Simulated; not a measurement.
# Os2As4, a composed functional: a self-consistent calculation at fixed positions

Program: an electronic-structure code (development build), plane waves with its own PAW datasets. The cell is strained, with displaced atoms. It was generated, and needn't be a real material.

## Input

Lengths are in Å, energies in eV and positions fractional. Keys for the starting density, mixing and convergence are left out.

```yaml
crystal:
  lattice:
    - [5.550491, -0.0088, -0.011678]
    - [-0.010066, 6.156853, -0.008643]
    - [-0.006502, -0.004206, 3.021779]
  atoms:
    - { symbol: Os, position: [0.959747, 0.010417, 0.050759] }
    - { symbol: Os, position: [0.465853, 0.486865, 0.524518] }
    - { symbol: As, position: [0.151488, 0.351093, 0.02644] }
    - { symbol: As, position: [0.833754, 0.639474, 0.955049] }
    - { symbol: As, position: [0.655768, 0.12543, 0.522799] }
    - { symbol: As, position: [0.348478, 0.864795, 0.529237] }
kpoints:
  mp_grid: { grid: [2, 2, 4], shift: [0, 0, 0] }
magnetization:
  spin_polarized: false
scf:
  occupations: { method: cold, width: 0.0595 }
hamiltonian:
  pseudopotentials: { kind: paw }
  xc: { preset: r2scan0, exx: 0.357 }
basis:
  ecutwfc: 500
```

## Result

The hybrid ran on the mesh above. Its free energy and density were then corrected to a 3×3×6 mesh, by adding the change that an r2SCAN run showed between the two meshes.

- Free energy: -42238.8014 eV per cell, -7039.8002 eV per atom (its zero depends on the PAW datasets)
- Valence electrons: 92
- k-points at the start of the run: 12
- Spin: not polarised

Electrons near each atom are the smooth valence density's integral over a sphere (radii in Å: Os 1.40, As 1.40). The spheres may overlap, only waves up to 11 Å⁻¹ are summed, and the values aren't ionic charges.

| Atom | Electrons |
|---|---|
| Os 1 | 15.21 |
| Os 2 | 15.07 |
| As 3 | 14.46 |
| As 4 | 14.17 |
| As 5 | 14.61 |
| As 6 | 14.19 |

Long-wave Fourier components of the smooth valence density, as the integral over the cell of the density times exp(-iG·r), in electrons:

| h k l | d, Å | Re | Im |
|---|---|---|---|
| 0 1 0 | 6.157 | 1.75 | -2.01 |
| 1 0 0 | 5.550 | -0.84 | 1.37 |
| 1 -1 0 | 4.129 | 7.12 | 6.45 |
| 1 1 0 | 4.116 | 4.27 | 3.99 |
| 0 2 0 | 3.078 | 12.1 | -0.10 |
| 0 0 1 | 3.022 | -0.61 | 2.92 |
| 2 0 0 | 2.775 | 0.27 | 6.99 |
| 0 1 -1 | 2.716 | -4.41 | 1.80 |
| 0 1 1 | 2.710 | -11.7 | -3.20 |
| 1 -2 0 | 2.696 | -32.4 | 3.96 |
| 1 2 0 | 2.688 | 28.9 | 0.10 |
| 1 0 -1 | 2.659 | 37.5 | 8.69 |
| 1 0 1 | 2.649 | 32.8 | -1.25 |
| 2 -1 0 | 2.533 | 24.3 | 2.17 |

This state isn't known to be the ground state.
